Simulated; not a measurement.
# Cs2Tm2Cd2Au6, PBE: a self-consistent calculation at fixed positions

Program: an electronic-structure code (development build), plane waves with its own PAW datasets. The cell is a known structure type with other elements put in, at an estimated volume. It was generated, and needn't be a real material.

## Input

Lengths are in Å, energies in eV and positions fractional. Keys for the starting density, mixing and convergence are left out.

```yaml
crystal:
  lattice:
    - [4.140567, 0.0, 0.0]
    - [2.070284, -7.814775, 0.0]
    - [0.0, 0.0, -10.865622]
  atoms:
    - { symbol: Cs, position: [0.2519, 0.4962, 0.25] }
    - { symbol: Cs, position: [0.7481, 0.5038, 0.75] }
    - { symbol: Tm, position: [0.0, 0.0, 0.5] }
    - { symbol: Tm, position: [0.0, 0.0, 0.0] }
    - { symbol: Cd, position: [0.45906, 0.08188, 0.75] }
    - { symbol: Cd, position: [0.54094, 0.91812, 0.25] }
    - { symbol: Au, position: [0.37745, 0.2451, 0.54389] }
    - { symbol: Au, position: [0.62255, 0.7549, 0.04389] }
    - { symbol: Au, position: [0.62255, 0.7549, 0.45611] }
    - { symbol: Au, position: [0.37745, 0.2451, 0.95611] }
    - { symbol: Au, position: [0.06366, 0.87268, 0.75] }
    - { symbol: Au, position: [0.93634, 0.12732, 0.25] }
kpoints:
  mp_grid: { grid: [5, 3, 2], shift: [0.5, 0.0, 0.0] }
magnetization:
  spin_polarized: false
scf:
  occupations: { method: fermi_dirac }
  lower_state_search: "off"
hamiltonian:
  pseudopotentials: { kind: paw }
  xc: pbe
basis:
  ecutwfc: 420
```

## Result

- Free energy: -132571.7989 eV per cell, -11047.6499 eV per atom (its zero depends on the PAW datasets)
- Energy extrapolated to zero smearing: -132571.3691 eV per cell
- Valence electrons: 218
- k-points at the start of the run: 16
- Spin: not polarised

Electrons near each atom are the smooth valence density's integral over a sphere (radii in Å: Cs 1.40, Tm 1.40, Cd 1.40, Au 1.40). The spheres may overlap, only waves up to 11 Å⁻¹ are summed, and the values aren't ionic charges.

| Atom | Electrons |
|---|---|
| Cs 1 | 6.68 |
| Cs 2 | 6.68 |
| Tm 3 | 20.95 |
| Tm 4 | 20.95 |
| Cd 5 | 18.97 |
| Cd 6 | 18.97 |
| Au 7 | 17.86 |
| Au 8 | 17.86 |
| Au 9 | 17.86 |
| Au 10 | 17.86 |
| Au 11 | 17.90 |
| Au 12 | 17.90 |

Long-wave Fourier components of the smooth valence density, as its integral over the cell times exp(-iG·r), in electrons:

| h k l | d, Å | Re | Im |
|---|---|---|---|
| 0 1 0 | 7.815 | 87.2 | 0.00 |
| 0 1 1 | 6.344 | 11.6 | 0.00 |
| 0 1 -1 | 6.344 | -11.6 | 0.00 |
| 0 0 2 | 5.433 | 15.6 | 0.00 |
| 1 0 0 | 4.003 | -9.25 | 0.00 |
| 1 1 0 | 4.003 | -9.25 | 0.00 |
| 0 2 0 | 3.907 | 3.41 | 0.00 |
| 1 0 1 | 3.756 | 20.4 | 0.00 |
| 1 0 -1 | 3.756 | -20.4 | 0.00 |
| 1 1 1 | 3.756 | -20.4 | 0.00 |
| 1 1 -1 | 3.756 | 20.4 | 0.00 |
| 0 2 1 | 3.677 | -0.07 | 0.00 |
| 0 2 -1 | 3.677 | 0.07 | 0.00 |
| 0 1 3 | 3.286 | 41.4 | 0.00 |

This state isn't known to be the ground state.
